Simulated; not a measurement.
# Mn3Pd4, PBEsol with spin-orbit coupling: a self-consistent calculation at fixed positions

Program: an electronic-structure code (development build), plane waves with its own PAW datasets. The cell is a known structure type with other elements put in, then strained and with its atoms displaced. It was generated, and needn't be a real material.

## Input

Lengths are in Å, energies in eV and positions fractional. Keys for the starting density, mixing and convergence are left out.

```yaml
crystal:
  lattice:
    - [0.648014, -3.382478, -0.02069]
    - [-0.061586, 1.711206, -2.938895]
    - [10.361041, -0.214177, 0.087997]
  atoms:
    - { symbol: Mn, position: [0.967384, 0.960213, 0.981929] }
    - { symbol: Pd, position: [0.771942, 0.837375, 0.417507] }
    - { symbol: Pd, position: [0.324266, 0.107316, 0.592764] }
    - { symbol: Pd, position: [0.549254, 0.823534, 0.847526] }
    - { symbol: Pd, position: [0.60402, 0.322684, 0.124766] }
    - { symbol: Mn, position: [0.167541, 0.549538, 0.261072] }
    - { symbol: Mn, position: [0.903509, 0.466763, 0.72828] }
kpoints:
  mp_grid: { grid: [6, 6, 2], shift: [0.5, 0.5, 0.0] }
magnetization:
  noncollinear: true
  spin_orbit: true
scf:
  occupations: { method: fermi_dirac, width: 0.0189 }
hamiltonian:
  pseudopotentials: { kind: paw_fr }
  xc: pbesol
basis:
  ecutwfc: 420
```

## Result

- Free energy: -39233.0112 eV per cell, -5604.7159 eV per atom (its zero depends on the PAW datasets)
- Energy extrapolated to zero smearing: -39232.9991 eV per cell
- Valence electrons: 117
- k-points at the start of the run: 36
- Spin: spinor wavefunctions, with every site's spin moment under 0.01 μB

Electrons near each atom are the smooth valence density's integral over a sphere (radii in Å: Mn 1.40, Pd 1.40). The spheres may overlap, only waves up to 11 Å⁻¹ are summed, and the values aren't ionic charges.

| Atom | Electrons |
|---|---|
| Mn 1 | 15.17 |
| Pd 2 | 17.32 |
| Pd 3 | 17.47 |
| Pd 4 | 17.97 |
| Pd 5 | 17.65 |
| Mn 6 | 14.72 |
| Mn 7 | 15.24 |

Long-wave Fourier components of the smooth valence density, as its integral over the cell times exp(-iG·r), in electrons:

| h k l | d, Å | Re | Im |
|---|---|---|---|
| 0 0 1 | 10.105 | 4.10 | 4.41 |
| 0 0 2 | 5.053 | -4.02 | -0.57 |
| 0 0 3 | 3.368 | -1.74 | -1.48 |
| 1 0 1 | 2.990 | -2.89 | 5.92 |
| 0 1 0 | 2.951 | 5.13 | 6.15 |
| 1 -1 0 | 2.926 | 2.12 | -4.04 |
| 1 0 0 | 2.925 | 0.15 | 10.6 |
| 1 -1 1 | 2.924 | 0.60 | -0.91 |
| 0 1 1 | 2.895 | -3.10 | 9.21 |
| 1 0 2 | 2.813 | -13.5 | 11.0 |
| 0 1 -1 | 2.775 | 0.54 | -11.2 |
| 1 -1 -1 | 2.710 | -3.57 | 7.37 |
| 1 -1 2 | 2.704 | -3.78 | 1.78 |
| 1 0 -1 | 2.658 | 0.82 | 8.36 |

This state isn't known to be the ground state.
